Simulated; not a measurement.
# K2Li2Se2, a composed functional: a self-consistent calculation at fixed positions

Program: an electronic-structure code (development build), plane waves with its own PAW datasets. The cell is a known structure type with other elements put in, at an estimated volume. It was generated, and needn't be a real material.

## Input

Lengths are in Å, energies in eV and positions fractional. Keys for the starting density, mixing and convergence are left out.

```yaml
crystal:
  lattice:
    - [2.674102, 4.631676, 0.0]
    - [-2.674102, 4.631676, 0.0]
    - [0.0, 0.0, 8.783435]
  atoms:
    - { symbol: K, position: [0.0, 0.0, 0.0] }
    - { symbol: K, position: [0.0, 0.0, 0.5] }
    - { symbol: Li, position: [0.6667, 0.6666, 0.25] }
    - { symbol: Li, position: [0.3334, 0.3333, 0.75] }
    - { symbol: Se, position: [0.3333, 0.3334, 0.25] }
    - { symbol: Se, position: [0.6666, 0.6667, 0.75] }
kpoints:
  mp_grid: { grid: [4, 4, 2], shift: [0.0, 0.0, 0.0] }
magnetization:
  spin_polarized: false
scf:
  occupations: { method: fermi_dirac, width: 0.0882 }
  lower_state_search: "off"
hamiltonian:
  pseudopotentials: { kind: paw }
  xc:
    exchange: { pbe: { weight: 1.0, kappa: 0.774, mu: 0.2349 } }
    correlation: pbesol
basis:
  ecutwfc: 420
```

## Result

- Free energy: -14470.7036 eV per cell, -2411.7839 eV per atom (its zero depends on the PAW datasets)
- Energy extrapolated to zero smearing: -14470.7035 eV per cell
- Valence electrons: 56
- k-points at the start of the run: 14
- Spin: not polarised

Electrons near each atom are the smooth valence density's integral over a sphere (radii in Å: K 1.40, Li 1.40, Se 1.40). The spheres may overlap, only waves up to 11 Å⁻¹ are summed, and the values aren't ionic charges.

| Atom | Electrons |
|---|---|
| K 1 | 7.81 |
| K 2 | 7.81 |
| Li 3 | 2.24 |
| Li 4 | 2.24 |
| Se 5 | 14.86 |
| Se 6 | 14.86 |

Long-wave Fourier components of the smooth valence density, as the integral over the cell of the density times exp(-iG·r), in electrons:

| h k l | d, Å | Re | Im |
|---|---|---|---|
| 0 1 0 | 4.632 | -2.44 | 0.00 |
| 1 0 0 | 4.632 | -2.44 | 0.00 |
| 1 1 0 | 4.632 | -2.43 | 0.00 |
| 0 0 2 | 4.392 | -17.8 | 0.00 |
| 0 1 1 | 4.097 | -19.0 | 0.01 |
| 0 1 -1 | 4.097 | 19.0 | -0.01 |
| 1 0 1 | 4.097 | -19.0 | -0.01 |
| 1 0 -1 | 4.097 | 19.0 | 0.01 |
| 1 1 1 | 4.097 | 19.0 | 0.00 |
| 1 1 -1 | 4.097 | -19.0 | 0.00 |
| 0 1 2 | 3.187 | 23.8 | 0.00 |
| 0 1 -2 | 3.187 | 23.8 | 0.00 |
| 1 0 2 | 3.187 | 23.8 | 0.00 |
| 1 0 -2 | 3.187 | 23.8 | 0.00 |

This state isn't known to be the ground state.
